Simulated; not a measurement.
# AsNCa3, PBE: a self-consistent calculation at fixed positions

Program: an electronic-structure code (development build), plane waves with its own PAW datasets. The cell is a known structure type with other elements put in, then strained and with its atoms displaced. It was generated, and needn't be a real material.

## Input

Lengths are in Å, energies in eV and positions fractional. Keys for the starting density, mixing and convergence are left out.

```yaml
crystal:
  lattice:
    - [4.602393, -0.067723, 0.094156]
    - [-0.067723, 4.831767, -0.082959]
    - [0.094156, -0.082959, 4.717654]
  atoms:
    - { symbol: As, position: [0.509002, 0.483854, 0.498656] }
    - { symbol: "N", position: [0.012669, 0.016294, 0.988712] }
    - { symbol: Ca, position: [0.016513, 0.490135, 0.50373] }
    - { symbol: Ca, position: [0.510859, 0.985545, 0.488509] }
    - { symbol: Ca, position: [0.518587, 0.503806, 0.006799] }
kpoints:
  mp_grid: { grid: [4, 4, 4], shift: [0.5, 0.5, 0.0] }
magnetization:
  spin_polarized: false
scf:
  occupations: { method: fermi_dirac }
  lower_state_search: "off"
hamiltonian:
  pseudopotentials: { kind: paw }
  xc: pbe
basis:
  ecutwfc: 420
```

## Result

- Free energy: -10685.8352 eV per cell, -2137.1670 eV per atom (its zero depends on the PAW datasets)
- Energy extrapolated to zero smearing: -10685.8315 eV per cell
- Valence electrons: 50
- k-points at the start of the run: 32
- Spin: not polarised

Electrons near each atom are the smooth valence density's integral over a sphere (radii in Å: As 1.40, N 1.02, Ca 1.40). The spheres may overlap, only waves up to 11 Å⁻¹ are summed, and the values aren't ionic charges.

| Atom | Electrons |
|---|---|
| As 1 | 15.20 |
| N 2 | 4.32 |
| Ca 3 | 9.01 |
| Ca 4 | 8.80 |
| Ca 5 | 8.90 |

Long-wave Fourier components of the smooth valence density, as the integral over the cell of the density times exp(-iG·r), in electrons:

| h k l | d, Å | Re | Im |
|---|---|---|---|
| 0 1 0 | 4.828 | -16.0 | -1.38 |
| 0 0 1 | 4.713 | -15.9 | -0.48 |
| 1 0 0 | 4.598 | -15.7 | 0.97 |
| 0 1 -1 | 3.431 | 8.76 | 0.66 |
| 1 -1 0 | 3.377 | 8.77 | -0.23 |
| 1 0 1 | 3.358 | 8.84 | 1.22 |
| 0 1 1 | 3.317 | 8.70 | 0.74 |
| 1 1 0 | 3.285 | 8.48 | -0.92 |
| 1 0 -1 | 3.228 | 8.40 | -1.17 |
| 1 -1 1 | 2.816 | 9.39 | -0.47 |
| 1 1 1 | 2.701 | 8.90 | -1.62 |
| 1 1 -1 | 2.688 | 8.85 | -1.93 |
| 1 -1 -1 | 2.679 | 8.87 | -0.74 |
| 0 2 0 | 2.414 | 24.6 | 2.37 |

This state isn't known to be the ground state.
